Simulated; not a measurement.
# TiRb2Cl6, PBE: a self-consistent calculation at fixed positions

Program: an electronic-structure code (development build), plane waves with its own PAW datasets. The cell is strained, with displaced atoms. It was generated, and needn't be a real material.

## Input

Lengths are in Å, energies in eV and positions fractional. Keys for the starting density, mixing and convergence are left out.

```yaml
crystal:
  lattice:
    - [-0.000784, 5.032717, 5.033683]
    - [5.040103, -0.001477, 5.034376]
    - [5.039489, 5.032797, -0.000864]
  atoms:
    - { symbol: Ti, position: [0.982177, 0.980096, 0.062665] }
    - { symbol: Rb, position: [0.217913, 0.28078, 0.224227] }
    - { symbol: Rb, position: [0.759376, 0.75802, 0.712368] }
    - { symbol: Cl, position: [0.791923, 0.29048, 0.213308] }
    - { symbol: Cl, position: [0.253382, 0.747159, 0.251342] }
    - { symbol: Cl, position: [0.171804, 0.794719, 0.754189] }
    - { symbol: Cl, position: [0.72239, 0.250741, 0.728512] }
    - { symbol: Cl, position: [0.26981, 0.246222, 0.738277] }
    - { symbol: Cl, position: [0.775306, 0.745033, 0.266384] }
kpoints:
  mp_grid: { grid: [3, 3, 3], shift: [0.0, 0.0, 0.0] }
magnetization:
  spin_polarized: false
scf:
  occupations: { method: fermi_dirac }
  lower_state_search: "off"
hamiltonian:
  pseudopotentials: { kind: paw }
  xc: pbe
basis:
  ecutwfc: 420
```

## Result

- Free energy: -15525.8608 eV per cell, -1725.0956 eV per atom (its zero depends on the PAW datasets)
- Energy extrapolated to zero smearing: -15525.8503 eV per cell
- Valence electrons: 72
- k-points at the start of the run: 14
- Spin: not polarised

Electrons near each atom are the smooth valence density's integral over a sphere (radii in Å: Ti 1.40, Rb 1.40, Cl 1.28). The spheres may overlap, only waves up to 11 Å⁻¹ are summed, and the values aren't ionic charges.

| Atom | Electrons |
|---|---|
| Ti 1 | 10.72 |
| Rb 2 | 7.45 |
| Rb 3 | 7.45 |
| Cl 4 | 6.19 |
| Cl 5 | 6.19 |
| Cl 6 | 6.17 |
| Cl 7 | 6.14 |
| Cl 8 | 6.14 |
| Cl 9 | 6.24 |

Long-wave Fourier components of the smooth valence density, as its integral over the cell times exp(-iG·r), in electrons:

| h k l | d, Å | Re | Im |
|---|---|---|---|
| 0 1 0 | 5.816 | 8.92 | 1.08 |
| 0 0 1 | 5.815 | 8.33 | -3.41 |
| 1 0 0 | 5.815 | 15.1 | 1.53 |
| 1 1 1 | 5.814 | 6.17 | -1.82 |
| 0 1 1 | 5.040 | 7.56 | -0.79 |
| 1 1 0 | 5.035 | 6.51 | 3.54 |
| 1 0 1 | 5.034 | 7.14 | -7.10 |
| 1 -1 0 | 3.562 | 10.2 | -3.27 |
| 1 0 -1 | 3.562 | 9.42 | 3.78 |
| 1 2 1 | 3.562 | 9.86 | 4.86 |
| 1 1 2 | 3.561 | 7.73 | -4.21 |
| 0 1 -1 | 3.560 | 7.23 | -2.07 |
| 2 1 1 | 3.559 | 8.30 | 2.68 |
| 0 2 1 | 3.039 | 8.56 | -0.47 |

This state isn't known to be the ground state.
